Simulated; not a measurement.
# Y4V4O8, PBE +U: a self-consistent calculation at fixed positions

Program: an electronic-structure code (development build), plane waves with its own PAW datasets. The cell is a known structure type with other elements put in, at an estimated volume. It was generated, and needn't be a real material.

## Input

Lengths are in Å, energies in eV and positions fractional. Keys for the starting density, mixing and convergence are left out.

```yaml
crystal:
  lattice:
    - [3.58687709, 0.0, 0.0]
    - [1.79343905, -8.1944268, 0.0]
    - [0.0, 0.0, -7.84285015]
  atoms:
    - { symbol: "Y", position: [0.331, 0.338, 0.375] }
    - { symbol: "Y", position: [0.331, 0.338, 0.875] }
    - { symbol: "Y", position: [0.669, 0.662, 0.125] }
    - { symbol: "Y", position: [0.669, 0.662, 0.625] }
    - { symbol: V, position: [0.061, 0.878, 0.375], spin: 2.0 }
    - { symbol: V, position: [0.061, 0.878, 0.875], spin: -2.0 }
    - { symbol: V, position: [0.939, 0.122, 0.125], spin: 2.0 }
    - { symbol: V, position: [0.939, 0.122, 0.625], spin: -2.0 }
    - { symbol: O, position: [0.945, 0.11, 0.375] }
    - { symbol: O, position: [0.945, 0.11, 0.875] }
    - { symbol: O, position: [0.055, 0.89, 0.125] }
    - { symbol: O, position: [0.055, 0.89, 0.625] }
    - { symbol: O, position: [0.181, 0.638, 0.375] }
    - { symbol: O, position: [0.181, 0.638, 0.875] }
    - { symbol: O, position: [0.819, 0.362, 0.125] }
    - { symbol: O, position: [0.819, 0.362, 0.625] }
kpoints:
  mp_grid: { grid: [5, 3, 3], shift: [0.0, 0.5, 0.0] }
magnetization:
  spin_polarized: true
scf:
  occupations: { method: fermi_dirac, width: 0.0145 }
hamiltonian:
  pseudopotentials: { kind: paw }
  xc: pbe
  hubbard:
    projectors: all-electron-ortho-atomic
    sites: [{ species: V, l: d, u: 4.05, j: 0.89 }]
basis:
  ecutwfc: 420
```

## Result

- Free energy: -31589.7136 eV per cell, -1974.3571 eV per atom (its zero depends on the PAW datasets)
- Energy extrapolated to zero smearing: -31589.7124 eV per cell
- Valence electrons: 144
- k-points at the start of the run: 23 (the crystal's symmetry wasn't imposed)
- Spin: collinear
- Total spin moment of the cell: about -1.1 μB

Electrons near each atom are the smooth valence density's integral over a sphere (radii in Å: Y 1.40, V 1.40, O 0.95). The spheres may overlap, only waves up to 11 Å⁻¹ are summed, and the values aren't ionic charges. The spin moments are the program's own, from other spheres that don't overlap.

| Atom | Electrons | Spin moment, μB |
|---|---|---|
| Y 1 | 8.79 | -0.04 |
| Y 2 | 8.81 | -0.01 |
| Y 3 | 8.80 | -0.01 |
| Y 4 | 8.79 | -0.06 |
| V 5 | 12.91 | 1.44 |
| V 6 | 12.93 | -1.62 |
| V 7 | 12.89 | 1.39 |
| V 8 | 12.94 | -1.63 |
| O 9 | 5.82 | 0.01 |
| O 10 | 5.81 | 0.00 |
| O 11 | 5.81 | 0.01 |
| O 12 | 5.81 | 0.00 |
| O 13 | 5.64 | -0.01 |
| O 14 | 5.64 | 0.00 |
| O 15 | 5.64 | -0.01 |
| O 16 | 5.64 | 0.00 |

Long-wave Fourier components of the smooth valence density, as its integral over the cell times exp(-iG·r), in electrons:

| h k l | d, Å | Re | Im |
|---|---|---|---|
| 0 1 0 | 8.194 | 17.5 | 0.00 |
| 0 0 1 | 7.843 | 0.01 | 0.04 |
| 0 1 1 | 5.666 | 0.02 | 0.04 |
| 0 1 -1 | 5.666 | -0.02 | -0.03 |
| 0 2 0 | 4.097 | -10.8 | 0.01 |
| 0 2 1 | 3.631 | 0.02 | 0.00 |
| 0 1 2 | 3.537 | -7.37 | 0.01 |
| 0 1 -2 | 3.537 | 7.38 | -0.01 |
| 1 1 0 | 3.504 | 48.4 | 0.01 |
| 1 0 0 | 3.504 | 48.4 | -0.01 |
| 1 1 1 | 3.199 | -0.05 | 0.07 |
| 1 1 -1 | 3.199 | -0.03 | -0.01 |
| 1 0 -1 | 3.199 | -0.07 | -0.03 |
| 1 2 0 | 2.998 | 26.4 | -0.01 |

A later search on this cell and these settings reached a state 1.3 meV per atom lower, so the state above isn't the ground state.
